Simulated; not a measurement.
# LaSi2Rh2, r2SCAN: a self-consistent calculation at fixed positions

Program: an electronic-structure code (development build), plane waves with its own PAW datasets. The cell is a known structure type with other elements put in, at an estimated volume. It was generated, and needn't be a real material.

## Input

Lengths are in Å, energies in eV and positions fractional. Keys for the starting density, mixing and convergence are left out.

```yaml
crystal:
  lattice:
    - [0.0, 4.213441, 0.0]
    - [4.213441, 0.0, 0.0]
    - [2.106721, 2.106721, -4.950266]
  atoms:
    - { symbol: La, position: [0.0, 0.0, 0.0] }
    - { symbol: Si, position: [0.375, 0.375, 0.25] }
    - { symbol: Si, position: [0.625, 0.625, 0.75] }
    - { symbol: Rh, position: [0.75, 0.25, 0.5] }
    - { symbol: Rh, position: [0.25, 0.75, 0.5] }
kpoints:
  mp_grid: { grid: [5, 5, 4], shift: [0.5, 0.5, 0.0] }
magnetization:
  spin_polarized: false
scf:
  occupations: { method: fermi_dirac }
  lower_state_search: "off"
hamiltonian:
  pseudopotentials: { kind: paw }
  xc: r2scan
basis:
  ecutwfc: 500
```

## Result

- Free energy: -20378.9359 eV per cell, -4075.7872 eV per atom (its zero depends on the PAW datasets)
- Energy extrapolated to zero smearing: -20378.8859 eV per cell
- Valence electrons: 53
- k-points at the start of the run: 33
- Spin: not polarised

Electrons near each atom are the smooth valence density's integral over a sphere (radii in Å: La 1.40, Si 1.40, Rh 1.40). The spheres may overlap, only waves up to 11 Å⁻¹ are summed, and the values aren't ionic charges.

| Atom | Electrons |
|---|---|
| La 1 | 8.23 |
| Si 2 | 3.74 |
| Si 3 | 3.74 |
| Rh 4 | 16.49 |
| Rh 5 | 16.49 |

Long-wave Fourier components of the smooth valence density, as its integral over the cell times exp(-iG·r), in electrons:

| h k l | d, Å | Re | Im |
|---|---|---|---|
| 0 0 1 | 4.950 | -21.1 | 0.00 |
| 0 1 0 | 3.877 | 3.09 | 0.00 |
| 0 1 1 | 3.877 | 3.09 | 0.00 |
| 1 0 0 | 3.877 | 3.09 | 0.00 |
| 1 0 1 | 3.877 | 3.09 | 0.00 |
| 1 1 1 | 2.979 | -15.4 | 0.00 |
| 1 -1 0 | 2.979 | -15.4 | 0.00 |
| 0 1 -1 | 2.598 | 3.89 | 0.00 |
| 1 0 -1 | 2.598 | 3.89 | 0.00 |
| 0 1 2 | 2.598 | 3.89 | 0.00 |
| 1 0 2 | 2.598 | 3.89 | 0.00 |
| 1 1 0 | 2.553 | 21.2 | 0.00 |
| 1 1 2 | 2.553 | 21.2 | 0.00 |
| 1 -1 1 | 2.553 | 21.2 | 0.00 |

This state isn't known to be the ground state.
